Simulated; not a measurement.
# Zn2NiMnS4, r2SCAN: a self-consistent calculation at fixed positions

Program: an electronic-structure code (development build), plane waves with its own PAW datasets. The cell is a known structure type with other elements put in, at an estimated volume. It was generated, and needn't be a real material.

## Input

Lengths are in Å, energies in eV and positions fractional. Keys for the starting density, mixing and convergence are left out.

```yaml
crystal:
  lattice:
    - [0.0, 5.21830669, 0.0]
    - [5.21830669, 0.0, 0.0]
    - [2.60915384, 2.60915384, -5.15121174]
  atoms:
    - { symbol: Zn, position: [0.75, 0.25, 0.5] }
    - { symbol: Zn, position: [0.25, 0.75, 0.5] }
    - { symbol: Ni, position: [0.0, 0.0, 0.0] }
    - { symbol: Mn, position: [0.5, 0.5, 0.0] }
    - { symbol: S, position: [0.62745, 0.62745, 0.25288] }
    - { symbol: S, position: [0.37255, 0.88033, 0.74712] }
    - { symbol: S, position: [0.11967, 0.11967, 0.25288] }
    - { symbol: S, position: [0.88033, 0.37255, 0.74712] }
kpoints:
  mp_grid: { grid: [4, 4, 4], shift: [0.0, 0.0, 0.5] }
magnetization:
  spin_polarized: true
scf:
  occupations: { method: fermi_dirac, width: 0.0179 }
hamiltonian:
  pseudopotentials: { kind: paw }
  xc: r2scan
basis:
  ecutwfc: 500
```

## Result

- Free energy: -20030.0719 eV per cell, -2503.7590 eV per atom (its zero depends on the PAW datasets)
- Energy extrapolated to zero smearing: -20030.0715 eV per cell
- Valence electrons: 81
- k-points at the start of the run: 32 (the crystal's symmetry wasn't imposed)
- Spin: collinear
- Total spin moment of the cell: about 3.0 μB

Electrons near each atom are the smooth valence density's integral over a sphere (radii in Å: Zn 1.40, Ni 1.38, Mn 1.40, S 1.32). The spheres may overlap, only waves up to 11 Å⁻¹ are summed, and the values aren't ionic charges. The spin moments are the program's own, from other spheres that don't overlap.

| Atom | Electrons | Spin moment, μB |
|---|---|---|
| Zn 1 | 11.76 | 0.01 |
| Zn 2 | 11.76 | 0.01 |
| Ni 3 | 17.77 | -1.22 |
| Mn 4 | 14.52 | 3.82 |
| S 5 | 5.66 | -0.04 |
| S 6 | 5.66 | -0.04 |
| S 7 | 5.66 | -0.04 |
| S 8 | 5.67 | -0.01 |

Long-wave Fourier components of the smooth valence density, as its integral over the cell times exp(-iG·r), in electrons:

| h k l | d, Å | Re | Im |
|---|---|---|---|
| 0 0 1 | 5.151 | 7.94 | 0.00 |
| 0 1 1 | 4.655 | 3.51 | 0.01 |
| 1 0 1 | 4.655 | 3.49 | -0.02 |
| 0 1 0 | 4.655 | 3.49 | 0.02 |
| 1 0 0 | 4.655 | 3.52 | -0.01 |
| 1 -1 0 | 3.690 | 7.65 | -0.04 |
| 1 1 1 | 3.690 | 7.67 | 0.00 |
| 1 1 2 | 3.000 | 40.7 | 10.7 |
| 1 -1 1 | 3.000 | 40.6 | -10.7 |
| 1 -1 -1 | 3.000 | 40.7 | 10.7 |
| 1 1 0 | 3.000 | 40.7 | -10.7 |
| 0 1 2 | 2.869 | 3.04 | 0.01 |
| 1 0 2 | 2.869 | 2.99 | -0.03 |
| 0 1 -1 | 2.869 | 2.99 | 0.03 |

This state isn't known to be the ground state.
